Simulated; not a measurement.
# Cd2Ho4S8, PBE: a self-consistent calculation at fixed positions

Program: an electronic-structure code (development build), plane waves with its own PAW datasets. The cell is a known structure type with other elements put in, at an estimated volume. It was generated, and needn't be a real material.

## Input

Lengths are in Å, energies in eV and positions fractional. Keys for the starting density, mixing and convergence are left out.

```yaml
crystal:
  lattice:
    - [0.0, 5.642906, 5.642906]
    - [5.642906, 0.0, 5.642906]
    - [5.642906, 5.642906, 0.0]
  atoms:
    - { symbol: Cd, position: [0.0, 0.0, 0.0] }
    - { symbol: Cd, position: [0.25, 0.25, 0.25] }
    - { symbol: Ho, position: [0.625, 0.625, 0.625] }
    - { symbol: Ho, position: [0.125, 0.625, 0.625] }
    - { symbol: Ho, position: [0.625, 0.625, 0.125] }
    - { symbol: Ho, position: [0.625, 0.125, 0.625] }
    - { symbol: S, position: [0.378, 0.378, 0.378] }
    - { symbol: S, position: [0.384, 0.872, 0.872] }
    - { symbol: S, position: [0.378, 0.378, 0.866] }
    - { symbol: S, position: [0.872, 0.384, 0.872] }
    - { symbol: S, position: [0.866, 0.378, 0.378] }
    - { symbol: S, position: [0.872, 0.872, 0.872] }
    - { symbol: S, position: [0.378, 0.866, 0.378] }
    - { symbol: S, position: [0.872, 0.872, 0.384] }
kpoints:
  mp_grid: { grid: [3, 3, 3], shift: [0.0, 0.0, 0.0] }
magnetization:
  spin_polarized: false
scf:
  occupations: { method: methfessel_paxton, width: 0.034 }
  lower_state_search: "off"
hamiltonian:
  pseudopotentials: { kind: paw }
  xc: pbe
basis:
  ecutwfc: 420
```

## Result

- Free energy: -69011.8554 eV per cell, -4929.4182 eV per atom (its zero depends on the PAW datasets)
- Energy extrapolated to zero smearing: -69011.8526 eV per cell
- Valence electrons: 172
- k-points at the start of the run: 4
- Spin: not polarised

Electrons near each atom are the smooth valence density's integral over a sphere (radii in Å: Cd 1.40, Ho 1.40, S 1.32). The spheres may overlap, only waves up to 11 Å⁻¹ are summed, and the values aren't ionic charges.

| Atom | Electrons |
|---|---|
| Cd 1 | 18.77 |
| Cd 2 | 18.77 |
| Ho 3 | 18.87 |
| Ho 4 | 18.87 |
| Ho 5 | 18.87 |
| Ho 6 | 18.87 |
| S 7 | 5.34 |
| S 8 | 5.34 |
| S 9 | 5.34 |
| S 10 | 5.34 |
| S 11 | 5.34 |
| S 12 | 5.34 |
| S 13 | 5.34 |
| S 14 | 5.34 |

Long-wave Fourier components of the smooth valence density, as its integral over the cell times exp(-iG·r), in electrons:

| h k l | d, Å | Re | Im |
|---|---|---|---|
| 0 0 1 | 6.516 | -9.08 | 9.08 |
| 0 1 0 | 6.516 | -9.08 | 9.08 |
| 1 0 0 | 6.516 | -9.08 | 9.08 |
| 1 1 1 | 6.516 | -9.08 | -9.08 |
| 0 1 -1 | 3.990 | 31.2 | 0.00 |
| 1 0 -1 | 3.990 | 31.2 | 0.00 |
| 1 1 2 | 3.990 | 31.2 | 0.00 |
| 1 -1 0 | 3.990 | 31.2 | 0.00 |
| 1 2 1 | 3.990 | 31.2 | 0.00 |
| 2 1 1 | 3.990 | 31.2 | 0.00 |
| 0 1 2 | 3.403 | 35.0 | 35.0 |
| 0 2 1 | 3.403 | 35.0 | 35.0 |
| 1 0 2 | 3.403 | 35.0 | 35.0 |
| 1 1 -1 | 3.403 | 35.0 | -35.0 |

This state isn't known to be the ground state.
